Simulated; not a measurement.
# MoYBa2O6, r2SCAN +U: a self-consistent calculation at fixed positions

Program: an electronic-structure code (development build), plane waves with its own PAW datasets. The cell is a known structure type with other elements put in, at an estimated volume. It was generated, and needn't be a real material.

## Input

Lengths are in Å, energies in eV and positions fractional. Keys for the starting density, mixing and convergence are left out.

```yaml
crystal:
  lattice:
    - [0.0, 4.2061932, 4.2061932]
    - [4.2061932, 0.0, 4.2061932]
    - [4.2061932, 4.2061932, 0.0]
  atoms:
    - { symbol: Mo, position: [0.0, 0.0, 0.0], spin: 1.0 }
    - { symbol: "Y", position: [0.5, 0.5, 0.5] }
    - { symbol: Ba, position: [0.25, 0.25, 0.25] }
    - { symbol: Ba, position: [0.75, 0.75, 0.75] }
    - { symbol: O, position: [0.765085303, 0.234914697, 0.234914697] }
    - { symbol: O, position: [0.234914697, 0.765085303, 0.765085303] }
    - { symbol: O, position: [0.234914697, 0.765085303, 0.234914697] }
    - { symbol: O, position: [0.765085303, 0.234914697, 0.765085303] }
    - { symbol: O, position: [0.234914697, 0.234914697, 0.765085303] }
    - { symbol: O, position: [0.765085303, 0.765085303, 0.234914697] }
kpoints:
  mp_grid: { grid: [4, 4, 4], shift: [0.0, 0.0, 0.0] }
magnetization:
  spin_polarized: true
scf:
  occupations: { method: fermi_dirac }
hamiltonian:
  pseudopotentials: { kind: paw }
  xc: r2scan
  hubbard:
    projectors: all-electron-ortho-atomic
    sites: [{ species: Mo, l: d, u_eff: 1.77 }]
basis:
  ecutwfc: 500
```

## Result

- Free energy: -24180.9998 eV per cell, -2418.1000 eV per atom (its zero depends on the PAW datasets)
- Energy extrapolated to zero smearing: -24180.9906 eV per cell
- Valence electrons: 81
- k-points at the start of the run: 36 (the crystal's symmetry wasn't imposed)
- Spin: collinear
- Total spin moment of the cell: about 1.0 μB

Electrons near each atom are the smooth valence density's integral over a sphere (radii in Å: Mo 1.40, Y 1.40, Ba 1.40, O 0.95). The spheres may overlap, only waves up to 11 Å⁻¹ are summed, and the values aren't ionic charges. The spin moments are the program's own, from other spheres that don't overlap.

| Atom | Electrons | Spin moment, μB |
|---|---|---|
| Mo 1 | 13.27 | 0.55 |
| Y 2 | 9.16 | 0.01 |
| Ba 3 | 7.35 | 0.01 |
| Ba 4 | 7.35 | 0.01 |
| O 5 | 5.75 | 0.00 |
| O 6 | 5.75 | 0.00 |
| O 7 | 5.75 | 0.00 |
| O 8 | 5.75 | 0.00 |
| O 9 | 5.75 | 0.00 |
| O 10 | 5.75 | 0.00 |

Eigenvalues of the Hubbard occupation matrices (spin up; spin down):

- Mo 1 4d: 0.36 0.36 0.40 0.40 0.92; 0.25 0.29 0.29 0.38 0.38

Long-wave Fourier components of the smooth valence density, as its integral over the cell times exp(-iG·r), in electrons:

| h k l | d, Å | Re | Im |
|---|---|---|---|
| 0 0 1 | 4.857 | 5.86 | 0.00 |
| 0 1 0 | 4.857 | 5.84 | 0.00 |
| 1 0 0 | 4.857 | 5.86 | 0.00 |
| 1 1 1 | 4.857 | 5.86 | 0.00 |
| 0 1 1 | 4.206 | 16.8 | 0.00 |
| 1 0 1 | 4.206 | 16.8 | 0.00 |
| 1 1 0 | 4.206 | 16.8 | 0.00 |
| 0 1 -1 | 2.974 | 10.5 | 0.00 |
| 1 0 -1 | 2.974 | 10.6 | 0.00 |
| 1 1 2 | 2.974 | 10.6 | 0.00 |
| 1 2 1 | 2.974 | 10.5 | 0.00 |
| 1 -1 0 | 2.974 | 10.5 | 0.00 |
| 2 1 1 | 2.974 | 10.6 | 0.00 |
| 0 1 2 | 2.536 | 1.21 | 0.00 |

This state isn't known to be the ground state.
